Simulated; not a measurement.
# Ni4FeS8, a composed functional: a self-consistent calculation at fixed positions

Program: an electronic-structure code (development build), plane waves with its own PAW datasets. The cell is a known structure type with other elements put in, at an estimated volume. It was generated, and needn't be a real material.

## Input

Lengths are in Å, energies in eV and positions fractional. Keys for the starting density, mixing and convergence are left out.

```yaml
crystal:
  lattice:
    - [0.0, 4.66648492, 4.66648492]
    - [4.66648492, 0.0, 4.66648492]
    - [4.66648492, 4.66648492, 0.0]
  atoms:
    - { symbol: Ni, position: [0.606, 0.606, 0.606] }
    - { symbol: Ni, position: [0.182, 0.606, 0.606] }
    - { symbol: Ni, position: [0.606, 0.606, 0.182] }
    - { symbol: Ni, position: [0.606, 0.182, 0.606] }
    - { symbol: Fe, position: [0.0, 0.0, 0.0] }
    - { symbol: S, position: [0.3707, 0.3707, 0.3707] }
    - { symbol: S, position: [0.8879, 0.3707, 0.3707] }
    - { symbol: S, position: [0.3707, 0.3707, 0.8879] }
    - { symbol: S, position: [0.3707, 0.8879, 0.3707] }
    - { symbol: S, position: [0.8642, 0.8642, 0.8642] }
    - { symbol: S, position: [0.4074, 0.8642, 0.8642] }
    - { symbol: S, position: [0.8642, 0.8642, 0.4074] }
    - { symbol: S, position: [0.8642, 0.4074, 0.8642] }
kpoints:
  mp_grid: { grid: [4, 4, 4], shift: [0.0, 0.0, 0.0] }
magnetization:
  spin_polarized: false
scf:
  occupations: { method: gaussian, width: 0.1362 }
  lower_state_search: "off"
hamiltonian:
  pseudopotentials: { kind: paw }
  xc:
    exchange: { pbe: { weight: 1.0, kappa: 0.625, mu: 0.1905 } }
    correlation: pbe
basis:
  ecutwfc: 420
```

## Result

- Free energy: -34933.6179 eV per cell, -2687.2014 eV per atom (its zero depends on the PAW datasets)
- Energy extrapolated to zero smearing: -34933.5868 eV per cell
- Valence electrons: 136
- k-points at the start of the run: 8
- Spin: not polarised

Electrons near each atom are the smooth valence density's integral over a sphere (radii in Å: Ni 1.38, Fe 1.40, S 1.32). The spheres may overlap, only waves up to 11 Å⁻¹ are summed, and the values aren't ionic charges.

| Atom | Electrons |
|---|---|
| Ni 1 | 18.05 |
| Ni 2 | 18.05 |
| Ni 3 | 18.05 |
| Ni 4 | 18.05 |
| Fe 5 | 16.08 |
| S 6 | 5.35 |
| S 7 | 5.35 |
| S 8 | 5.35 |
| S 9 | 5.35 |
| S 10 | 5.32 |
| S 11 | 5.32 |
| S 12 | 5.32 |
| S 13 | 5.32 |

Long-wave Fourier components of the smooth valence density, as its integral over the cell times exp(-iG·r), in electrons:

| h k l | d, Å | Re | Im |
|---|---|---|---|
| 0 0 1 | 5.388 | -18.2 | 16.1 |
| 0 1 0 | 5.388 | -18.2 | 16.1 |
| 1 0 0 | 5.388 | -18.2 | 16.1 |
| 1 1 1 | 5.388 | -18.2 | -16.1 |
| 0 1 1 | 4.667 | 25.5 | 0.00 |
| 1 0 1 | 4.667 | 25.5 | 0.00 |
| 1 1 0 | 4.667 | 25.5 | 0.00 |
| 0 1 -1 | 3.300 | 15.4 | 0.00 |
| 1 0 -1 | 3.300 | 15.4 | 0.00 |
| 1 1 2 | 3.300 | 15.4 | 0.00 |
| 1 2 1 | 3.300 | 15.4 | 0.00 |
| 1 -1 0 | 3.300 | 15.4 | 0.00 |
| 2 1 1 | 3.300 | 15.4 | 0.00 |
| 0 1 2 | 2.814 | 24.4 | 18.0 |

This state isn't known to be the ground state.
